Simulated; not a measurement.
# O2SbLi, r2SCAN: a self-consistent calculation at fixed positions

Program: an electronic-structure code (development build), plane waves with its own PAW datasets. The cell is a known structure type with other elements put in, at an estimated volume, with no exact symmetry. It was generated, and needn't be a real material.

## Input

Lengths are in Å, energies in eV and positions fractional. Keys for the starting density, mixing and convergence are left out.

```yaml
crystal:
  lattice:
    - [3.19596329, -0.00507681, 0.08973871]
    - [-1.60237828, 2.75223639, -0.03974797]
    - [-1.4508133, 0.92889973, 5.28087982]
  atoms:
    - { symbol: O, position: [0.284947, 0.848403, 0.663119] }
    - { symbol: O, position: [0.796624, 0.308728, 0.239994] }
    - { symbol: Sb, position: [0.507184, 0.478566, 0.532512] }
    - { symbol: Li, position: [0.0543, 0.026854, 0.012731] }
kpoints:
  mp_grid: { grid: [7, 7, 4], shift: [0.0, 0.5, 0.5] }
magnetization:
  spin_polarized: false
scf:
  occupations: { method: fermi_dirac }
  lower_state_search: "off"
hamiltonian:
  pseudopotentials: { kind: paw }
  xc: r2scan
basis:
  ecutwfc: 500
```

## Result

- Free energy: -7838.4015 eV per cell, -1959.6004 eV per atom (its zero depends on the PAW datasets)
- Energy extrapolated to zero smearing: -7838.4004 eV per cell
- Valence electrons: 30
- k-points at the start of the run: 98
- Spin: not polarised

Electrons near each atom are the smooth valence density's integral over a sphere (radii in Å: O 0.95, Sb 1.40, Li 1.40). The spheres may overlap, only waves up to 11 Å⁻¹ are summed, and the values aren't ionic charges.

| Atom | Electrons |
|---|---|
| O 1 | 6.02 |
| O 2 | 5.63 |
| Sb 3 | 13.93 |
| Li 4 | 2.76 |

Long-wave Fourier components of the smooth valence density, as the integral over the cell of the density times exp(-iG·r), in electrons:

| h k l | d, Å | Re | Im |
|---|---|---|---|
| 0 0 1 | 5.318 | -12.0 | 1.32 |
| 1 0 0 | 2.740 | -6.25 | -0.21 |
| 0 1 0 | 2.708 | -5.38 | -1.74 |
| 1 -1 -1 | 2.703 | -5.75 | -0.43 |
| 0 0 2 | 2.659 | 2.97 | -7.74 |
| 1 -1 0 | 2.651 | 1.57 | -3.66 |
| 0 1 1 | 2.603 | 1.48 | 0.49 |
| 1 0 -1 | 2.566 | 2.59 | 4.96 |
| 1 0 1 | 2.323 | 15.4 | -2.13 |
| 0 1 -1 | 2.260 | 12.6 | -2.71 |
| 1 -1 -2 | 2.224 | 14.3 | -0.88 |
| 1 -1 1 | 2.139 | -2.18 | 3.28 |
| 0 1 2 | 2.087 | -2.30 | 1.40 |
| 1 0 -2 | 2.036 | -2.36 | -4.39 |

This state isn't known to be the ground state.
